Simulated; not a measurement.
# RbF6Nb, a composed functional: a self-consistent calculation at fixed positions

Program: an electronic-structure code (development build), plane waves with its own PAW datasets. The cell is a known structure type with other elements put in, then strained and with its atoms displaced. It was generated, and needn't be a real material.

## Input

Lengths are in Å, energies in eV and positions fractional. Keys for the starting density, mixing and convergence are left out.

```yaml
crystal:
  lattice:
    - [3.885002, 2.235497, 2.714595]
    - [-3.852309, 2.257855, 2.648673]
    - [0.03571, -4.556431, 2.734281]
  atoms:
    - { symbol: Rb, position: [0.006858, 0.005879, 0.994583] }
    - { symbol: F, position: [0.207594, 0.582605, 0.300327] }
    - { symbol: F, position: [0.306539, 0.213461, 0.583674] }
    - { symbol: F, position: [0.583118, 0.302076, 0.203419] }
    - { symbol: F, position: [0.788073, 0.418163, 0.694708] }
    - { symbol: F, position: [0.690942, 0.788337, 0.424261] }
    - { symbol: F, position: [0.41528, 0.691189, 0.790667] }
    - { symbol: Nb, position: [0.496484, 0.493165, 0.506895] }
kpoints:
  mp_grid: { grid: [2, 3, 2], shift: [0, 0, 0] }
magnetization:
  spin_polarized: false
scf:
  occupations: { method: fermi_dirac }
hamiltonian:
  pseudopotentials: { kind: paw }
  xc:
    exchange: pbe
    correlation: pbe
    exx: { coeff: 0.413, omega: 0.117 }
basis:
  ecutwfc: 420
```

## Result

The hybrid ran on the mesh above. Its free energy and density were then corrected to a 4×4×4 mesh, by adding the change that a PBE run showed between the two meshes.

- Free energy: -12684.4267 eV per cell, -1585.5533 eV per atom (its zero depends on the PAW datasets)
- Valence electrons: 64
- k-points at the start of the run: 8
- Spin: not polarised

Electrons near each atom are the smooth valence density's integral over a sphere (radii in Å: Rb 1.40, F 0.96, Nb 1.40). The spheres may overlap, only waves up to 11 Å⁻¹ are summed, and the values aren't ionic charges.

| Atom | Electrons |
|---|---|
| Rb 1 | 7.44 |
| F 2 | 6.80 |
| F 3 | 6.87 |
| F 4 | 6.81 |
| F 5 | 6.83 |
| F 6 | 6.82 |
| F 7 | 6.84 |
| Nb 8 | 12.81 |

Long-wave Fourier components of the smooth valence density, as its integral over the cell times exp(-iG·r), in electrons:

| h k l | d, Å | Re | Im |
|---|---|---|---|
| 0 0 1 | 5.248 | -15.2 | 0.84 |
| 1 0 0 | 5.184 | -15.7 | -0.51 |
| 0 1 0 | 5.124 | -15.8 | -0.70 |
| 0 1 -1 | 3.922 | 13.0 | 0.14 |
| 1 0 -1 | 3.903 | 13.2 | 0.11 |
| 1 -1 0 | 3.868 | 12.8 | -0.15 |
| 1 0 1 | 3.505 | 12.6 | -0.64 |
| 1 1 0 | 3.455 | 12.7 | 0.36 |
| 0 1 1 | 3.455 | 12.5 | -0.49 |
| 1 -1 1 | 3.137 | -8.46 | 0.91 |
| 1 1 -1 | 3.119 | -7.68 | -0.94 |
| 1 -1 -1 | 3.091 | -8.46 | -1.15 |
| 1 1 1 | 2.699 | 23.4 | 0.14 |
| 0 0 2 | 2.624 | -2.24 | -1.11 |

This state isn't known to be the ground state.
